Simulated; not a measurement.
# Au2Zn2As2F2, PBE: a self-consistent calculation at fixed positions

Program: an electronic-structure code (development build), plane waves with its own PAW datasets. The cell is a known structure type with other elements put in, at an estimated volume. It was generated, and needn't be a real material.

## Input

Lengths are in Å, energies in eV and positions fractional. Keys for the starting density, mixing and convergence are left out.

```yaml
crystal:
  lattice:
    - [3.901501, 0.0, 0.0]
    - [0.0, 3.901501, 0.0]
    - [0.0, 0.0, 8.877563]
  atoms:
    - { symbol: Au, position: [0.25, 0.25, 0.33177] }
    - { symbol: Au, position: [0.75, 0.75, 0.66823] }
    - { symbol: Zn, position: [0.25, 0.75, 0.0] }
    - { symbol: Zn, position: [0.75, 0.25, 0.0] }
    - { symbol: As, position: [0.75, 0.75, 0.1491] }
    - { symbol: As, position: [0.25, 0.25, 0.8509] }
    - { symbol: F, position: [0.25, 0.75, 0.5] }
    - { symbol: F, position: [0.75, 0.25, 0.5] }
kpoints:
  mp_grid: { grid: [5, 5, 2], shift: [0.5, 0.5, 0.5] }
magnetization:
  spin_polarized: false
scf:
  occupations: { method: fermi_dirac }
  lower_state_search: "off"
hamiltonian:
  pseudopotentials: { kind: paw }
  xc: pbe
basis:
  ecutwfc: 420
```

## Result

- Free energy: -44259.8644 eV per cell, -5532.4830 eV per atom (its zero depends on the PAW datasets)
- Energy extrapolated to zero smearing: -44259.8036 eV per cell
- Valence electrons: 106
- k-points at the start of the run: 6
- Spin: not polarised

Electrons near each atom are the smooth valence density's integral over a sphere (radii in Å: Au 1.40, Zn 1.40, As 1.40, F 0.96). The spheres may overlap, only waves up to 11 Å⁻¹ are summed, and the values aren't ionic charges.

| Atom | Electrons |
|---|---|
| Au 1 | 17.45 |
| Au 2 | 17.45 |
| Zn 3 | 11.76 |
| Zn 4 | 11.76 |
| As 5 | 14.19 |
| As 6 | 14.19 |
| F 7 | 6.60 |
| F 8 | 6.60 |

Long-wave Fourier components of the smooth valence density, as its integral over the cell times exp(-iG·r), in electrons:

| h k l | d, Å | Re | Im |
|---|---|---|---|
| 0 0 1 | 8.878 | 8.27 | 0.00 |
| 0 0 2 | 4.439 | 9.65 | 0.00 |
| 0 1 1 | 3.572 | -5.42 | 0.00 |
| 0 1 -1 | 3.572 | 5.42 | 0.00 |
| 1 0 1 | 3.572 | -5.42 | 0.00 |
| 1 0 -1 | 3.572 | 5.42 | 0.00 |
| 0 0 3 | 2.959 | 10.2 | 0.00 |
| 0 1 2 | 2.930 | 38.4 | 0.00 |
| 0 1 -2 | 2.930 | -38.4 | 0.00 |
| 1 0 2 | 2.930 | 38.4 | 0.00 |
| 1 0 -2 | 2.930 | -38.4 | 0.00 |
| 1 1 0 | 2.759 | -14.2 | 0.00 |
| 1 -1 0 | 2.759 | 14.2 | 0.00 |
| 1 1 1 | 2.635 | 4.70 | 0.00 |

This state isn't known to be the ground state.
